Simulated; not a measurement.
# Pt3BPr, a composed functional: a self-consistent calculation at fixed positions

Program: an electronic-structure code (development build), plane waves with its own PAW datasets. The cell is disordered. It was generated, and needn't be a real material.

## Input

Lengths are in Å, energies in eV and positions fractional. Keys for the starting density, mixing and convergence are left out.

```yaml
crystal:
  lattice:
    - [4.039224, 0.074108, 0.341991]
    - [0.272959, 5.731637, 1.39984]
    - [-0.371163, -0.127638, 3.476788]
  atoms:
    - { symbol: Pt, position: [0.684814, 0.11004, 0.096131] }
    - { symbol: Pt, position: [0.150581, 0.327436, 0.24245] }
    - { symbol: B, position: [0.051428, 0.800568, 0.342354] }
    - { symbol: Pr, position: [0.585161, 0.575334, 0.66261] }
    - { symbol: Pt, position: [0.19563, 0.987639, 0.784503] }
kpoints:
  mp_grid: { grid: [5, 3, 5], shift: [0.5, 0.0, 0.5] }
magnetization:
  spin_polarized: false
scf:
  occupations: { method: fermi_dirac, width: 0.1225 }
  lower_state_search: "off"
hamiltonian:
  pseudopotentials: { kind: paw }
  xc: { exchange: { rpw86: 0.85, pbe: 0.15 }, correlation: lyp }
basis:
  ecutwfc: 420
```

## Result

- Free energy: -44861.1237 eV per cell, -8972.2247 eV per atom (its zero depends on the PAW datasets)
- Energy extrapolated to zero smearing: -44860.8703 eV per cell
- Valence electrons: 70
- k-points at the start of the run: 38
- Spin: not polarised

Electrons near each atom are the smooth valence density's integral over a sphere (radii in Å: Pt 1.40, B 1.15, Pr 1.40). The spheres may overlap, only waves up to 11 Å⁻¹ are summed, and the values aren't ionic charges.

| Atom | Electrons |
|---|---|
| Pt 1 | 17.42 |
| Pt 2 | 17.34 |
| B 3 | 2.92 |
| Pr 4 | 10.62 |
| Pt 5 | 17.46 |

Long-wave Fourier components of the smooth valence density, as its integral over the cell times exp(-iG·r), in electrons:

| h k l | d, Å | Re | Im |
|---|---|---|---|
| 0 1 0 | 5.769 | 12.0 | -15.5 |
| 1 0 0 | 4.037 | 2.13 | -7.87 |
| 1 1 0 | 3.457 | 0.84 | -5.26 |
| 0 0 1 | 3.429 | 8.71 | -2.87 |
| 0 1 1 | 3.243 | -4.31 | -2.17 |
| 1 -1 0 | 3.176 | 3.71 | 2.53 |
| 0 2 0 | 2.885 | 8.34 | -3.40 |
| 0 1 -1 | 2.721 | 24.1 | -13.2 |
| 1 0 -1 | 2.666 | -4.46 | 8.50 |
| 1 0 1 | 2.563 | 2.90 | -0.57 |
| 1 1 1 | 2.544 | 16.6 | 19.4 |
| 1 -1 -1 | 2.512 | -26.2 | -3.83 |
| 0 2 1 | 2.460 | 6.46 | 10.1 |
| 1 2 0 | 2.454 | 13.4 | 10.2 |

This state isn't known to be the ground state.
